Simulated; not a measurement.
# O8Rb4V2, r2SCAN: a self-consistent calculation at fixed positions

Program: an electronic-structure code (development build), plane waves with its own PAW datasets. The cell is a known structure type with other elements put in, then strained and with its atoms displaced. It was generated, and needn't be a real material.

## Input

Lengths are in Å, energies in eV and positions fractional. Keys for the starting density, mixing and convergence are left out.

```yaml
crystal:
  lattice:
    - [0.074202, 5.862149, 0.018532]
    - [6.400224, -2.855272, -0.17595]
    - [3.613278, 0.01954, -6.981462]
  atoms:
    - { symbol: O, position: [0.073082, 0.186997, 0.633709] }
    - { symbol: O, position: [0.921558, 0.847073, 0.351296] }
    - { symbol: Rb, position: [0.505251, 0.00887, 0.75353] }
    - { symbol: Rb, position: [0.511558, 0.968323, 0.247306] }
    - { symbol: O, position: [0.363297, 0.282279, 0.92059] }
    - { symbol: O, position: [0.114412, 0.74033, 0.05453] }
    - { symbol: O, position: [0.627976, 0.723822, 0.071044] }
    - { symbol: O, position: [0.902853, 0.295825, 0.926497] }
    - { symbol: O, position: [0.341086, 0.696205, 0.592118] }
    - { symbol: O, position: [0.650314, 0.320208, 0.373952] }
    - { symbol: V, position: [0.162602, 0.346562, 0.780372] }
    - { symbol: V, position: [0.822221, 0.644441, 0.243828] }
    - { symbol: Rb, position: [0.841631, 0.668447, 0.761305] }
    - { symbol: Rb, position: [0.159352, 0.308007, 0.276956] }
kpoints:
  mp_grid: { grid: [4, 3, 3], shift: [0.0, 0.0, 0.0] }
magnetization:
  spin_polarized: false
scf:
  occupations: { method: fermi_dirac }
  lower_state_search: "off"
hamiltonian:
  pseudopotentials: { kind: paw }
  xc: r2scan
basis:
  ecutwfc: 500
```

## Result

- Free energy: -23499.8276 eV per cell, -1678.5591 eV per atom (its zero depends on the PAW datasets)
- Energy extrapolated to zero smearing: -23499.6055 eV per cell
- Valence electrons: 110
- k-points at the start of the run: 19
- Spin: not polarised

Electrons near each atom are the smooth valence density's integral over a sphere (radii in Å: O 0.95, Rb 1.40, V 1.40). The spheres may overlap, only waves up to 11 Å⁻¹ are summed, and the values aren't ionic charges.

| Atom | Electrons |
|---|---|
| O 1 | 5.54 |
| O 2 | 5.54 |
| Rb 3 | 7.50 |
| Rb 4 | 7.53 |
| O 5 | 5.67 |
| O 6 | 5.49 |
| O 7 | 5.56 |
| O 8 | 5.66 |
| O 9 | 5.49 |
| O 10 | 5.57 |
| V 11 | 13.82 |
| V 12 | 13.14 |
| Rb 13 | 7.51 |
| Rb 14 | 7.51 |

Long-wave Fourier components of the smooth valence density, as its integral over the cell times exp(-iG·r), in electrons:

| h k l | d, Å | Re | Im |
|---|---|---|---|
| 0 0 1 | 6.886 | 6.94 | -0.51 |
| 0 1 1 | 6.010 | 12.5 | -0.63 |
| 0 1 0 | 5.639 | -7.90 | 0.04 |
| 1 0 0 | 5.254 | 9.05 | 0.49 |
| 1 -1 0 | 5.149 | 7.18 | 1.89 |
| 1 0 1 | 4.701 | 18.7 | 1.96 |
| 1 -1 -1 | 4.661 | 16.8 | 1.38 |
| 0 1 2 | 3.889 | 20.8 | -1.65 |
| 1 0 -1 | 3.796 | -16.8 | -1.64 |
| 1 -1 1 | 3.737 | -15.9 | -3.21 |
| 0 1 -1 | 3.595 | -19.9 | 1.43 |
| 1 1 1 | 3.497 | -6.46 | -1.98 |
| 0 0 2 | 3.443 | -24.0 | 6.23 |
| 1 -2 -1 | 3.418 | -7.90 | 0.94 |

This state isn't known to be the ground state.
